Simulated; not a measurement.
# Sc2W4, a composed functional: a self-consistent calculation at fixed positions

Program: an electronic-structure code (development build), plane waves with its own PAW datasets. The cell is a known structure type with other elements put in, then strained and with its atoms displaced. It was generated, and needn't be a real material.

## Input

Lengths are in Å, energies in eV and positions fractional. Keys for the starting density, mixing and convergence are left out.

```yaml
crystal:
  lattice:
    - [0.008189, 3.88482, 3.861409]
    - [3.94052, 0.014345, 3.855253]
    - [3.927815, 3.865958, 0.02705]
  atoms:
    - { symbol: Sc, position: [0.022241, 0.995937, 0.004897] }
    - { symbol: Sc, position: [0.256878, 0.241005, 0.256593] }
    - { symbol: W, position: [0.592707, 0.651763, 0.631222] }
    - { symbol: W, position: [0.101482, 0.617616, 0.653622] }
    - { symbol: W, position: [0.639045, 0.628262, 0.139173] }
    - { symbol: W, position: [0.602456, 0.120883, 0.637017] }
kpoints:
  mp_grid: { grid: [2, 2, 2], shift: [0, 0, 0] }
magnetization:
  spin_polarized: false
scf:
  occupations: { method: fermi_dirac }
hamiltonian:
  pseudopotentials: { kind: paw }
  xc: { exchange: pbe, correlation: pbe, exx: { coeff: 0.155 } }
basis:
  ecutwfc: 420
```

## Result

The hybrid ran on the mesh above. Its free energy and density were then corrected to a 4×4×4 mesh, by adding the change that a PBE run showed between the two meshes.

- Free energy: -45806.3741 eV per cell, -7634.3957 eV per atom (its zero depends on the PAW datasets)
- Valence electrons: 78
- k-points at the start of the run: 8
- Spin: not polarised

Electrons near each atom are the smooth valence density's integral over a sphere (radii in Å: Sc 1.40, W 1.40). The spheres may overlap, only waves up to 11 Å⁻¹ are summed, and the values aren't ionic charges.

| Atom | Electrons |
|---|---|
| Sc 1 | 9.45 |
| Sc 2 | 9.44 |
| W 3 | 12.51 |
| W 4 | 12.52 |
| W 5 | 12.53 |
| W 6 | 12.52 |

Long-wave Fourier components of the smooth valence density, as its integral over the cell times exp(-iG·r), in electrons:

| h k l | d, Å | Re | Im |
|---|---|---|---|
| 1 1 1 | 4.500 | -6.63 | -6.74 |
| 1 0 0 | 4.487 | -7.37 | 4.18 |
| 0 1 0 | 4.478 | -4.49 | 7.65 |
| 0 0 1 | 4.458 | -5.02 | 7.40 |
| 0 1 1 | 3.930 | -1.74 | 0.06 |
| 1 0 1 | 3.868 | 4.09 | -0.66 |
| 1 1 0 | 3.845 | -4.16 | -1.21 |
| 1 -1 0 | 2.758 | 11.1 | -1.02 |
| 1 2 1 | 2.756 | 11.6 | -1.24 |
| 1 1 2 | 2.755 | 11.7 | -0.27 |
| 1 0 -1 | 2.741 | 11.5 | 0.20 |
| 2 1 1 | 2.739 | 11.1 | -4.69 |
| 0 1 -1 | 2.715 | 11.3 | 0.39 |
| 1 2 2 | 2.366 | 10.7 | -14.1 |

This state isn't known to be the ground state.
